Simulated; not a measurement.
# Mg6H2, BLYP: a self-consistent calculation at fixed positions

Program: an electronic-structure code (development build), plane waves with its own PAW datasets. The cell is a known structure type with other elements put in, then strained and with its atoms displaced. It was generated, and needn't be a real material.

## Input

Lengths are in Å, energies in eV and positions fractional. Keys for the starting density, mixing and convergence are left out.

```yaml
crystal:
  lattice:
    - [4.416292, -0.009428, 0.004637]
    - [-2.216311, 3.801111, 0.007782]
    - [0.008389, 0.021099, 7.902974]
  atoms:
    - { symbol: Mg, position: [0.328836, 0.671842, 0.582539] }
    - { symbol: Mg, position: [0.67662, 0.332902, 0.087016] }
    - { symbol: Mg, position: [0.313863, 0.672016, 0.936735] }
    - { symbol: Mg, position: [0.643489, 0.29591, 0.413085] }
    - { symbol: Mg, position: [0.032232, 0.061486, 0.256532] }
    - { symbol: Mg, position: [0.980683, 0.003918, 0.754338] }
    - { symbol: H, position: [0.32888, 0.704109, 0.248721] }
    - { symbol: H, position: [0.675771, 0.330259, 0.730515] }
kpoints:
  mp_grid: { grid: [5, 5, 3], shift: [0.5, 0.5, 0.5] }
magnetization:
  spin_polarized: false
scf:
  occupations: { method: fermi_dirac, width: 0.0115 }
  lower_state_search: "off"
hamiltonian:
  pseudopotentials: { kind: paw }
  xc: blyp
basis:
  ecutwfc: 420
```

## Result

- Free energy: -11588.2418 eV per cell, -1448.5302 eV per atom (its zero depends on the PAW datasets)
- Energy extrapolated to zero smearing: -11588.2412 eV per cell
- Valence electrons: 62
- k-points at the start of the run: 38
- Spin: not polarised

Electrons near each atom are the smooth valence density's integral over a sphere (radii in Å: Mg 1.40, H 0.66). The spheres may overlap, only waves up to 11 Å⁻¹ are summed, and the values aren't ionic charges.

| Atom | Electrons |
|---|---|
| Mg 1 | 9.01 |
| Mg 2 | 9.10 |
| Mg 3 | 9.03 |
| Mg 4 | 9.10 |
| Mg 5 | 9.00 |
| Mg 6 | 8.91 |
| H 7 | 0.57 |
| H 8 | 0.57 |

Long-wave Fourier components of the smooth valence density, as its integral over the cell times exp(-iG·r), in electrons:

| h k l | d, Å | Re | Im |
|---|---|---|---|
| 0 0 1 | 7.903 | 0.26 | -1.47 |
| 0 0 2 | 3.951 | -0.63 | -0.28 |
| 1 -1 0 | 3.825 | -3.73 | 2.20 |
| 1 0 0 | 3.810 | -0.48 | -1.56 |
| 0 1 0 | 3.796 | 0.94 | -3.62 |
| 1 -1 -1 | 3.444 | 9.68 | -0.79 |
| 1 -1 1 | 3.442 | -11.0 | 0.61 |
| 1 0 1 | 3.438 | 10.2 | 1.45 |
| 0 1 1 | 3.429 | -15.9 | 1.48 |
| 1 0 -1 | 3.426 | -7.24 | -1.31 |
| 0 1 -1 | 3.415 | 12.6 | 0.84 |
| 1 -1 -2 | 2.749 | -21.6 | -1.80 |
| 1 0 2 | 2.749 | -19.3 | -0.81 |
| 1 -1 2 | 2.747 | -20.1 | 0.37 |

This state isn't known to be the ground state.
